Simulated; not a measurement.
# C6Al4Zr3, r2SCAN: a self-consistent calculation at fixed positions

Program: an electronic-structure code (development build), plane waves with its own PAW datasets. The cell is strained, with displaced atoms. It was generated, and needn't be a real material.

## Input

Lengths are in Å, energies in eV and positions fractional. Keys for the starting density, mixing and convergence are left out.

```yaml
crystal:
  lattice:
    - [1.683684, 2.878914, -0.009187]
    - [-1.66196, 2.866372, -0.015717]
    - [0.02489, -1.985843, 16.465031]
  atoms:
    - { symbol: C, position: [0.974567, 0.019633, 0.998411] }
    - { symbol: Al, position: [0.524339, 0.546018, 0.603506] }
    - { symbol: C, position: [0.331809, 0.415153, 0.172528] }
    - { symbol: Zr, position: [0.967853, 0.99064, 0.748171] }
    - { symbol: C, position: [0.179768, 0.239686, 0.658722] }
    - { symbol: Al, position: [0.467619, 0.482685, 0.346601] }
    - { symbol: C, position: [0.531889, 0.608875, 0.830701] }
    - { symbol: C, position: [0.48483, 0.463708, 0.508203] }
    - { symbol: Al, position: [0.104565, 0.088317, 0.223555] }
    - { symbol: C, position: [0.072188, 0.07838, 0.335947] }
    - { symbol: Al, position: [0.191983, 0.158148, 0.469412] }
    - { symbol: Zr, position: [0.283727, 0.332438, 0.917872] }
    - { symbol: Zr, position: [0.757183, 0.627905, 0.080365] }
kpoints:
  mp_grid: { grid: [6, 6, 2], shift: [0.5, 0.5, 0.0] }
magnetization:
  spin_polarized: false
scf:
  occupations: { method: methfessel_paxton, width: 0.0153 }
  lower_state_search: "off"
hamiltonian:
  pseudopotentials: { kind: paw }
  xc: r2scan
basis:
  ecutwfc: 500
```

## Result

- Free energy: -16259.2283 eV per cell, -1250.7099 eV per atom (its zero depends on the PAW datasets)
- Energy extrapolated to zero smearing: -16259.2283 eV per cell
- Valence electrons: 72
- k-points at the start of the run: 36
- Spin: not polarised

Electrons near each atom are the smooth valence density's integral over a sphere (radii in Å: C 1.06, Al 1.40, Zr 1.40). The spheres may overlap, only waves up to 11 Å⁻¹ are summed, and the values aren't ionic charges.

| Atom | Electrons |
|---|---|
| C 1 | 3.93 |
| Al 2 | 3.46 |
| C 3 | 3.96 |
| Zr 4 | 10.37 |
| C 5 | 3.93 |
| Al 6 | 3.19 |
| C 7 | 3.90 |
| C 8 | 4.26 |
| Al 9 | 3.02 |
| C 10 | 4.27 |
| Al 11 | 2.89 |
| Zr 12 | 10.23 |
| Zr 13 | 10.27 |

Long-wave Fourier components of the smooth valence density, as its integral over the cell times exp(-iG·r), in electrons:

| h k l | d, Å | Re | Im |
|---|---|---|---|
| 0 0 1 | 16.456 | 13.6 | 7.96 |
| 0 0 2 | 8.228 | 0.37 | -0.42 |
| 0 0 3 | 5.485 | 1.08 | -6.28 |
| 0 0 4 | 4.114 | 0.55 | -0.43 |
| 0 0 5 | 3.291 | -9.29 | 6.54 |
| 1 0 0 | 2.896 | 3.96 | -4.28 |
| 1 0 -1 | 2.881 | -1.44 | -0.26 |
| 0 1 0 | 2.875 | -2.95 | -5.21 |
| 1 1 -1 | 2.869 | -4.23 | -2.29 |
| 0 1 -1 | 2.865 | -6.09 | -2.32 |
| 1 1 0 | 2.850 | 3.28 | -0.91 |
| 1 0 1 | 2.823 | 3.48 | 4.29 |
| 1 1 -2 | 2.803 | -3.66 | -3.56 |
| 0 1 1 | 2.801 | -1.45 | 5.85 |

This state isn't known to be the ground state.
